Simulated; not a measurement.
# YbCoO2, PBE: a self-consistent calculation at fixed positions

Program: an electronic-structure code (development build), plane waves with its own PAW datasets. The cell is a known structure type with other elements put in, then strained and with its atoms displaced. It was generated, and needn't be a real material.

## Input

Lengths are in Å, energies in eV and positions fractional. Keys for the starting density, mixing and convergence are left out.

```yaml
crystal:
  lattice:
    - [3.76306, 0.009524, -0.054158]
    - [0.009524, 3.702129, -0.039182]
    - [-0.047152, -0.034114, 3.263197]
  atoms:
    - { symbol: Yb, position: [0.49808, 0.494695, 0.481749] }
    - { symbol: Co, position: [0.985451, 0.981608, 0.008884] }
    - { symbol: O, position: [0.510975, 0.042879, 0.974052] }
    - { symbol: O, position: [0.003769, 0.501182, 0.01734] }
kpoints:
  mp_grid: { grid: [5, 5, 6], shift: [0.5, 0.5, 0.0] }
magnetization:
  spin_polarized: false
scf:
  occupations: { method: fermi_dirac }
  lower_state_search: "off"
hamiltonian:
  pseudopotentials: { kind: paw }
  xc: pbe
basis:
  ecutwfc: 420
```

## Result

- Free energy: -20058.4069 eV per cell, -5014.6017 eV per atom (its zero depends on the PAW datasets)
- Energy extrapolated to zero smearing: -20058.2897 eV per cell
- Valence electrons: 53
- k-points at the start of the run: 76
- Spin: not polarised

Electrons near each atom are the smooth valence density's integral over a sphere (radii in Å: Yb 1.40, Co 1.39, O 0.95). The spheres may overlap, only waves up to 11 Å⁻¹ are summed, and the values aren't ionic charges.

| Atom | Electrons |
|---|---|
| Yb 1 | 22.19 |
| Co 2 | 17.85 |
| O 3 | 5.76 |
| O 4 | 5.77 |

Long-wave Fourier components of the smooth valence density, as its integral over the cell times exp(-iG·r), in electrons:

| h k l | d, Å | Re | Im |
|---|---|---|---|
| 1 0 0 | 3.762 | -4.63 | 1.27 |
| 0 1 0 | 3.701 | -4.79 | -0.31 |
| 0 0 1 | 3.262 | 5.12 | -2.46 |
| 1 1 0 | 2.645 | 18.8 | 4.64 |
| 1 -1 0 | 2.632 | 18.8 | -1.37 |
| 1 0 -1 | 2.500 | 25.7 | 1.41 |
| 0 1 -1 | 2.473 | 25.1 | -1.28 |
| 1 0 1 | 2.430 | 25.1 | 1.32 |
| 0 1 1 | 2.422 | 25.0 | 2.78 |
| 1 1 -1 | 2.091 | -8.85 | 4.79 |
| 1 -1 -1 | 2.054 | -8.59 | 1.55 |
| 1 -1 1 | 2.043 | -8.38 | -2.65 |
| 1 1 1 | 2.020 | -8.37 | 0.55 |
| 2 0 0 | 1.881 | 25.6 | 1.42 |

This state isn't known to be the ground state.
